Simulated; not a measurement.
# NiAs, PBEsol +U: a self-consistent calculation at fixed positions

Program: an electronic-structure code (development build), plane waves with its own PAW datasets. The cell is a known structure type with other elements put in, at an estimated volume. It was generated, and needn't be a real material.

## Input

Lengths are in Å, energies in eV and positions fractional. Keys for the starting density, mixing and convergence are left out.

```yaml
crystal:
  lattice:
    - [0.0, 2.53963888, 2.53963888]
    - [2.53963888, 0.0, 2.53963888]
    - [2.53963888, 2.53963888, 0.0]
  atoms:
    - { symbol: Ni, position: [0.0, 0.0, 0.0], spin: 3.0 }
    - { symbol: As, position: [0.5, 0.5, 0.5] }
kpoints:
  mp_grid: { grid: [6, 6, 6], shift: [0.0, 0.0, 0.0] }
magnetization:
  spin_polarized: true
scf:
  occupations: { method: gaussian, width: 0.0976 }
hamiltonian:
  pseudopotentials: { kind: paw }
  xc: pbesol
  hubbard:
    projectors: all-electron-ortho-atomic
    sites: [{ species: Ni, l: d, u_eff: 3.11 }]
basis:
  ecutwfc: 420
```

## Result

- Free energy: -10616.4334 eV per cell, -5308.2167 eV per atom (its zero depends on the PAW datasets)
- Energy extrapolated to zero smearing: -10616.4312 eV per cell
- Valence electrons: 33
- k-points at the start of the run: 16
- Spin: collinear
- Total spin moment of the cell: about 0.4 μB

Electrons near each atom are the smooth valence density's integral over a sphere (radii in Å: Ni 1.38, As 1.40). The spheres may overlap, only waves up to 11 Å⁻¹ are summed, and the values aren't ionic charges. The spin moments are the program's own, from other spheres that don't overlap.

| Atom | Electrons | Spin moment, μB |
|---|---|---|
| Ni 1 | 17.59 | 0.36 |
| As 2 | 13.98 | 0.00 |

Eigenvalues of the Hubbard occupation matrices (spin up; spin down):

- Ni 1 3d: 0.86 0.86 0.97 0.97 0.97; 0.69 0.69 0.97 0.97 0.97

Long-wave Fourier components of the smooth valence density, as the integral over the cell of the density times exp(-iG·r), in electrons:

| h k l | d, Å | Re | Im |
|---|---|---|---|
| 0 0 1 | 2.933 | 3.63 | 0.00 |
| 0 1 0 | 2.933 | 3.63 | 0.00 |
| 1 0 0 | 2.933 | 3.63 | 0.00 |
| 1 1 1 | 2.933 | 3.63 | 0.00 |
| 0 1 1 | 2.540 | 21.3 | 0.00 |
| 1 0 1 | 2.540 | 21.3 | 0.00 |
| 1 1 0 | 2.540 | 21.3 | 0.00 |
| 0 1 -1 | 1.796 | 15.9 | 0.00 |
| 1 0 -1 | 1.796 | 15.9 | 0.00 |
| 1 1 2 | 1.796 | 15.9 | 0.00 |
| 1 2 1 | 1.796 | 15.9 | 0.00 |
| 1 -1 0 | 1.796 | 15.9 | 0.00 |
| 2 1 1 | 1.796 | 15.9 | 0.00 |
| 0 1 2 | 1.532 | 2.81 | 0.00 |

This state isn't known to be the ground state.
